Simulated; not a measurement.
# S4Li2Nb2, LDA with spin-orbit coupling: a self-consistent calculation at fixed positions

Program: an electronic-structure code (development build), plane waves with its own PAW datasets. The cell is strained, with displaced atoms. It was generated, and needn't be a real material.

## Input

Lengths are in Å, energies in eV and positions fractional. Keys for the starting density, mixing and convergence are left out.

```yaml
crystal:
  lattice:
    - [1.638701, 2.925191, 0.016506]
    - [-1.545992, 2.871665, -0.033337]
    - [0.193025, -0.037633, 12.935589]
  atoms:
    - { symbol: S, position: [0.291327, 0.308451, 0.114015] }
    - { symbol: S, position: [0.597335, 0.718894, 0.645815] }
    - { symbol: S, position: [0.253664, 0.374921, 0.376758] }
    - { symbol: S, position: [0.627363, 0.615781, 0.862143] }
    - { symbol: Li, position: [0.956452, 0.977827, 0.99416] }
    - { symbol: Li, position: [0.929865, 0.087271, 0.504754] }
    - { symbol: Nb, position: [0.018179, 0.981111, 0.244718], spin: 1, spin_axis: [0.01492, -0.00291, 0.99988] }
    - { symbol: Nb, position: [0.024074, 0.903737, 0.781396], spin: 1, spin_axis: [0.01492, -0.00291, 0.99988] }
kpoints:
  mp_grid: { grid: [6, 6, 2], shift: [0.0, 0.0, 0.5] }
magnetization:
  noncollinear: true
  spin_orbit: true
scf:
  occupations: { method: fermi_dirac }
hamiltonian:
  pseudopotentials: { kind: paw_fr }
  xc: lda
basis:
  ecutwfc: 420
```

## Result

- Free energy: -12776.1413 eV per cell, -1597.0177 eV per atom (its zero depends on the PAW datasets)
- Energy extrapolated to zero smearing: -12776.1203 eV per cell
- Valence electrons: 56
- k-points at the start of the run: 72
- Spin: spinor wavefunctions, with every site's spin moment under 0.01 μB

Electrons near each atom are the smooth valence density's integral over a sphere (radii in Å: S 1.32, Li 1.40, Nb 1.40). The spheres may overlap, only waves up to 11 Å⁻¹ are summed, and the values aren't ionic charges.

| Atom | Electrons |
|---|---|
| S 1 | 5.51 |
| S 2 | 5.44 |
| S 3 | 5.48 |
| S 4 | 6.34 |
| Li 5 | 3.13 |
| Li 6 | 2.85 |
| Nb 7 | 11.45 |
| Nb 8 | 12.34 |

Long-wave Fourier components of the smooth valence density, as the integral over the cell of the density times exp(-iG·r), in electrons:

| h k l | d, Å | Re | Im |
|---|---|---|---|
| 0 0 1 | 12.931 | 3.31 | 1.11 |
| 0 0 2 | 6.465 | -17.5 | 3.70 |
| 0 0 3 | 4.310 | -5.24 | -0.76 |
| 0 0 4 | 3.233 | 4.99 | -4.40 |
| 1 1 0 | 2.897 | 11.3 | 1.88 |
| 1 1 -1 | 2.831 | -1.30 | -0.14 |
| 1 0 0 | 2.829 | 11.7 | -1.97 |
| 1 1 1 | 2.823 | 4.49 | 2.29 |
| 1 0 1 | 2.778 | -3.89 | -2.50 |
| 0 1 0 | 2.751 | 9.87 | 3.62 |
| 1 0 -1 | 2.750 | 6.26 | 1.97 |
| 0 1 -1 | 2.708 | 8.96 | 2.02 |
| 0 1 1 | 2.675 | -6.46 | 0.22 |
| 1 1 -2 | 2.650 | -6.31 | -3.64 |

This state isn't known to be the ground state.
